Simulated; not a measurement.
# YbS2Rb, r2SCAN +U: a self-consistent calculation at fixed positions

Program: an electronic-structure code (development build), plane waves with its own PAW datasets. The cell is strained, with displaced atoms. It was generated, and needn't be a real material.

## Input

Lengths are in Å, energies in eV and positions fractional. Keys for the starting density, mixing and convergence are left out.

```yaml
crystal:
  lattice:
    - [1.962957, 3.363036, -0.014244]
    - [-2.012206, 3.39147, -0.015853]
    - [0.019469, -2.284471, 7.527654]
  atoms:
    - { symbol: Yb, position: [0.50178, 0.484365, 0.495964] }
    - { symbol: S, position: [0.243915, 0.224901, 0.693999] }
    - { symbol: S, position: [0.772405, 0.753233, 0.31136] }
    - { symbol: Rb, position: [0.000227, 0.990987, 0.992332] }
kpoints:
  mp_grid: { grid: [5, 5, 3], shift: [0.5, 0.0, 0.5] }
magnetization:
  spin_polarized: false
scf:
  occupations: { method: fermi_dirac }
hamiltonian:
  pseudopotentials: { kind: paw }
  xc: r2scan
  hubbard:
    projectors: all-electron-ortho-atomic
    sites: [{ species: Yb, l: f, u_eff: 3.33 }]
basis:
  ecutwfc: 500
```

## Result

- Free energy: -18902.0175 eV per cell, -4725.5044 eV per atom (its zero depends on the PAW datasets)
- Energy extrapolated to zero smearing: -18901.9542 eV per cell
- Valence electrons: 45
- k-points at the start of the run: 38
- Spin: not polarised

Electrons near each atom are the smooth valence density's integral over a sphere (radii in Å: Yb 1.40, S 1.32, Rb 1.40). The spheres may overlap, only waves up to 11 Å⁻¹ are summed, and the values aren't ionic charges.

| Atom | Electrons |
|---|---|
| Yb 1 | 22.09 |
| S 2 | 5.40 |
| S 3 | 5.42 |
| Rb 4 | 7.50 |

Eigenvalues of the Hubbard occupation matrices (for one spin):

- Yb 1 4f: 0.80 0.97 0.98 1.00 1.00 1.00 1.00

Long-wave Fourier components of the smooth valence density, as the integral over the cell of the density times exp(-iG·r), in electrons:

| h k l | d, Å | Re | Im |
|---|---|---|---|
| 0 0 1 | 7.517 | -18.4 | -0.12 |
| 0 0 2 | 3.759 | 18.1 | 1.63 |
| 0 1 0 | 3.405 | -12.0 | -1.41 |
| 1 0 0 | 3.364 | -12.1 | 0.16 |
| 1 1 -1 | 3.344 | -11.4 | -1.00 |
| 0 1 -1 | 3.301 | 15.9 | 0.78 |
| 1 0 -1 | 3.262 | 15.9 | -0.65 |
| 1 1 0 | 3.227 | 15.6 | 1.64 |
| 0 1 1 | 2.934 | 24.8 | 2.66 |
| 1 0 1 | 2.909 | 24.7 | 0.09 |
| 1 1 -2 | 2.908 | 24.4 | 0.65 |
| 0 1 -2 | 2.746 | -9.12 | -0.60 |
| 1 0 -2 | 2.722 | -9.13 | 0.56 |
| 1 1 1 | 2.692 | -9.44 | -1.36 |

This state isn't known to be the ground state.
